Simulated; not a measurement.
# Na2N4P2, a composed functional: a self-consistent calculation at fixed positions

Program: an electronic-structure code (development build), plane waves with its own PAW datasets. The cell is disordered. It was generated, and needn't be a real material.

## Input

Lengths are in Å, energies in eV and positions fractional. Keys for the starting density, mixing and convergence are left out.

```yaml
crystal:
  lattice:
    - [4.121455, -0.279291, 1.025173]
    - [-1.317397, 4.770566, -0.059645]
    - [0.459849, -0.69614, 5.124356]
  atoms:
    - { symbol: Na, position: [0.11765, 0.753632, 0.038341] }
    - { symbol: Na, position: [0.564916, 0.986743, 0.426969] }
    - { symbol: "N", position: [0.610544, 0.327018, 0.094308] }
    - { symbol: "N", position: [0.957878, 0.727409, 0.525117] }
    - { symbol: "N", position: [0.663033, 0.514705, 0.801279] }
    - { symbol: "N", position: [0.290141, 0.499345, 0.297333] }
    - { symbol: P, position: [0.784461, 0.003458, 0.850908] }
    - { symbol: P, position: [0.238651, 0.363298, 0.655534] }
kpoints:
  mp_grid: { grid: [5, 4, 4], shift: [0.0, 0.5, 0.5] }
magnetization:
  spin_polarized: false
scf:
  occupations: { method: fermi_dirac }
  lower_state_search: "off"
hamiltonian:
  pseudopotentials: { kind: paw }
  xc: { exchange: { slater: 0.22, b88: 0.78 }, correlation: pbe }
basis:
  ecutwfc: 420
```

## Result

- Free energy: -5972.1802 eV per cell, -746.5225 eV per atom (its zero depends on the PAW datasets)
- Energy extrapolated to zero smearing: -5972.1112 eV per cell
- Valence electrons: 48
- k-points at the start of the run: 40
- Spin: not polarised

Electrons near each atom are the smooth valence density's integral over a sphere (radii in Å: Na 1.40, N 1.02, P 1.39). The spheres may overlap, only waves up to 11 Å⁻¹ are summed, and the values aren't ionic charges.

| Atom | Electrons |
|---|---|
| Na 1 | 8.60 |
| Na 2 | 8.55 |
| N 3 | 4.54 |
| N 4 | 4.54 |
| N 5 | 4.56 |
| N 6 | 4.52 |
| P 7 | 4.74 |
| P 8 | 4.63 |

Long-wave Fourier components of the smooth valence density, as the integral over the cell of the density times exp(-iG·r), in electrons:

| h k l | d, Å | Re | Im |
|---|---|---|---|
| 0 0 1 | 4.887 | 0.11 | -1.69 |
| 0 1 0 | 4.673 | -1.92 | 6.72 |
| 1 0 0 | 3.843 | -2.65 | 0.96 |
| 1 0 1 | 3.586 | -0.04 | 1.93 |
| 1 -1 0 | 3.507 | -6.09 | -4.66 |
| 0 1 -1 | 3.491 | -5.68 | 2.52 |
| 1 -1 1 | 3.415 | 1.68 | -1.79 |
| 0 1 1 | 3.274 | -4.37 | -0.40 |
| 1 0 -1 | 2.659 | 8.86 | -5.20 |
| 1 1 0 | 2.619 | 1.13 | 12.3 |
| 1 -1 -1 | 2.495 | -2.10 | -13.1 |
| 1 1 1 | 2.489 | 18.6 | -0.19 |
| 0 0 2 | 2.443 | 7.60 | 1.84 |
| 1 0 2 | 2.414 | 0.15 | -6.81 |

This state isn't known to be the ground state.
